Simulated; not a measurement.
# Al2Cu4Ge2S8, r2SCAN: a self-consistent calculation at fixed positions

Program: an electronic-structure code (development build), plane waves with its own PAW datasets. The cell is a known structure type with other elements put in, then strained and with its atoms displaced. It was generated, and needn't be a real material.

## Input

Lengths are in Å, energies in eV and positions fractional. Keys for the starting density, mixing and convergence are left out.

```yaml
crystal:
  lattice:
    - [7.634637, 0.021711, -0.071155]
    - [0.018519, 6.528386, -0.020033]
    - [-0.057991, -0.019141, 6.172456]
  atoms:
    - { symbol: Al, position: [0.997576, 0.659763, 0.502155] }
    - { symbol: Al, position: [0.496328, 0.338873, 0.002975] }
    - { symbol: Cu, position: [0.240209, 0.18637, 0.48525] }
    - { symbol: Cu, position: [0.2459, 0.803747, 0.982173] }
    - { symbol: Cu, position: [0.745379, 0.155373, 0.483623] }
    - { symbol: Cu, position: [0.751064, 0.820545, 0.975955] }
    - { symbol: Ge, position: [0.003523, 0.339525, 0.019812] }
    - { symbol: Ge, position: [0.483693, 0.647998, 0.499713] }
    - { symbol: S, position: [0.225691, 0.163283, 0.142327] }
    - { symbol: S, position: [0.257119, 0.822726, 0.620232] }
    - { symbol: S, position: [0.760609, 0.163094, 0.13536] }
    - { symbol: S, position: [0.729479, 0.84492, 0.63311] }
    - { symbol: S, position: [0.997218, 0.30527, 0.646336] }
    - { symbol: S, position: [0.5115, 0.699021, 0.145741] }
    - { symbol: S, position: [0.998191, 0.638272, 0.113606] }
    - { symbol: S, position: [0.493416, 0.357987, 0.627656] }
kpoints:
  mp_grid: { grid: [3, 3, 3], shift: [0.0, 0.5, 0.5] }
magnetization:
  spin_polarized: false
scf:
  occupations: { method: fermi_dirac }
  lower_state_search: "off"
hamiltonian:
  pseudopotentials: { kind: paw }
  xc: r2scan
basis:
  ecutwfc: 500
```

## Result

- Free energy: -43463.7035 eV per cell, -2716.4815 eV per atom (its zero depends on the PAW datasets)
- Energy extrapolated to zero smearing: -43463.6201 eV per cell
- Valence electrons: 158
- k-points at the start of the run: 14
- Spin: not polarised

Electrons near each atom are the smooth valence density's integral over a sphere (radii in Å: Al 1.40, Cu 1.40, Ge 1.40, S 1.32). The spheres may overlap, only waves up to 11 Å⁻¹ are summed, and the values aren't ionic charges.

| Atom | Electrons |
|---|---|
| Al 1 | 1.99 |
| Al 2 | 1.98 |
| Cu 3 | 18.80 |
| Cu 4 | 18.61 |
| Cu 5 | 18.82 |
| Cu 6 | 18.83 |
| Ge 7 | 13.57 |
| Ge 8 | 13.53 |
| S 9 | 5.57 |
| S 10 | 5.53 |
| S 11 | 5.50 |
| S 12 | 5.53 |
| S 13 | 5.46 |
| S 14 | 5.49 |
| S 15 | 5.68 |
| S 16 | 5.65 |

Long-wave Fourier components of the smooth valence density, as its integral over the cell times exp(-iG·r), in electrons:

| h k l | d, Å | Re | Im |
|---|---|---|---|
| 1 0 0 | 7.633 | 1.47 | -1.23 |
| 0 1 0 | 6.528 | 14.7 | 1.20 |
| 0 0 1 | 6.172 | -0.50 | -0.54 |
| 1 1 0 | 4.975 | 0.73 | -14.0 |
| 1 -1 0 | 4.948 | 1.17 | 25.9 |
| 1 0 -1 | 4.844 | 23.0 | 3.24 |
| 1 0 1 | 4.756 | 21.9 | -0.14 |
| 0 1 -1 | 4.498 | 5.39 | 38.0 |
| 0 1 1 | 4.471 | -10.7 | 38.7 |
| 1 1 -1 | 3.905 | -9.54 | -2.63 |
| 1 -1 -1 | 3.874 | -14.2 | -4.25 |
| 1 -1 1 | 3.846 | -12.3 | -0.93 |
| 1 1 1 | 3.842 | -14.1 | -0.14 |
| 2 0 0 | 3.817 | -40.3 | -2.96 |

This state isn't known to be the ground state.
